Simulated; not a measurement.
# S8Lu4Cd2, PBE: a self-consistent calculation at fixed positions

Program: an electronic-structure code (development build), plane waves with its own PAW datasets. The cell is strained, with displaced atoms. It was generated, and needn't be a real material.

## Input

Lengths are in Å, energies in eV and positions fractional. Keys for the starting density, mixing and convergence are left out.

```yaml
crystal:
  lattice:
    - [-0.073709, 5.551141, 5.636869]
    - [5.633359, -0.024915, 5.588074]
    - [5.578044, 5.447032, 0.030399]
  atoms:
    - { symbol: S, position: [0.371631, 0.385415, 0.37228] }
    - { symbol: S, position: [0.364917, 0.876383, 0.887833] }
    - { symbol: S, position: [0.378611, 0.351577, 0.882804] }
    - { symbol: S, position: [0.86517, 0.429672, 0.857766] }
    - { symbol: S, position: [0.920843, 0.350927, 0.33493] }
    - { symbol: S, position: [0.865718, 0.928222, 0.863675] }
    - { symbol: S, position: [0.416711, 0.88495, 0.338982] }
    - { symbol: S, position: [0.860365, 0.87608, 0.433874] }
    - { symbol: Lu, position: [0.660381, 0.624706, 0.62212] }
    - { symbol: Lu, position: [0.130554, 0.589451, 0.645285] }
    - { symbol: Lu, position: [0.631136, 0.610155, 0.137265] }
    - { symbol: Lu, position: [0.579019, 0.138258, 0.630975] }
    - { symbol: Cd, position: [0.988437, 0.055328, 0.982725] }
    - { symbol: Cd, position: [0.242459, 0.22442, 0.246557] }
kpoints:
  mp_grid: { grid: [3, 3, 3], shift: [0.5, 0.0, 0.0] }
magnetization:
  spin_polarized: false
scf:
  occupations: { method: fermi_dirac }
  lower_state_search: "off"
hamiltonian:
  pseudopotentials: { kind: paw }
  xc: pbe
basis:
  ecutwfc: 420
```

## Result

- Free energy: -82673.2419 eV per cell, -5905.2316 eV per atom (its zero depends on the PAW datasets)
- Energy extrapolated to zero smearing: -82673.2415 eV per cell
- Valence electrons: 188
- k-points at the start of the run: 14
- Spin: not polarised

Electrons near each atom are the smooth valence density's integral over a sphere (radii in Å: S 1.32, Lu 1.40, Cd 1.40). The spheres may overlap, only waves up to 11 Å⁻¹ are summed, and the values aren't ionic charges.

| Atom | Electrons |
|---|---|
| S 1 | 5.42 |
| S 2 | 5.36 |
| S 3 | 5.48 |
| S 4 | 5.67 |
| S 5 | 5.56 |
| S 6 | 5.31 |
| S 7 | 5.45 |
| S 8 | 5.43 |
| Lu 9 | 22.81 |
| Lu 10 | 22.85 |
| Lu 11 | 22.77 |
| Lu 12 | 22.85 |
| Cd 13 | 18.80 |
| Cd 14 | 19.28 |

Long-wave Fourier components of the smooth valence density, as its integral over the cell times exp(-iG·r), in electrons:

| h k l | d, Å | Re | Im |
|---|---|---|---|
| 1 0 0 | 6.534 | -13.4 | 13.5 |
| 0 1 0 | 6.458 | -16.5 | 0.23 |
| 1 1 1 | 6.420 | -13.4 | -24.9 |
| 0 0 1 | 6.373 | -11.6 | 16.8 |
| 0 1 1 | 5.641 | 2.98 | -7.22 |
| 1 1 0 | 5.597 | -15.2 | -8.22 |
| 1 0 1 | 5.510 | 3.41 | 2.69 |
| 1 -1 0 | 3.988 | 31.3 | -2.27 |
| 1 0 -1 | 3.979 | 30.1 | -3.51 |
| 1 2 1 | 3.967 | 28.2 | 13.1 |
| 2 1 1 | 3.955 | 29.9 | 16.7 |
| 0 1 -1 | 3.899 | 28.6 | -2.00 |
| 1 1 2 | 3.897 | 31.1 | 13.8 |
| 1 -1 -1 | 3.421 | 30.2 | 46.1 |

This state isn't known to be the ground state.
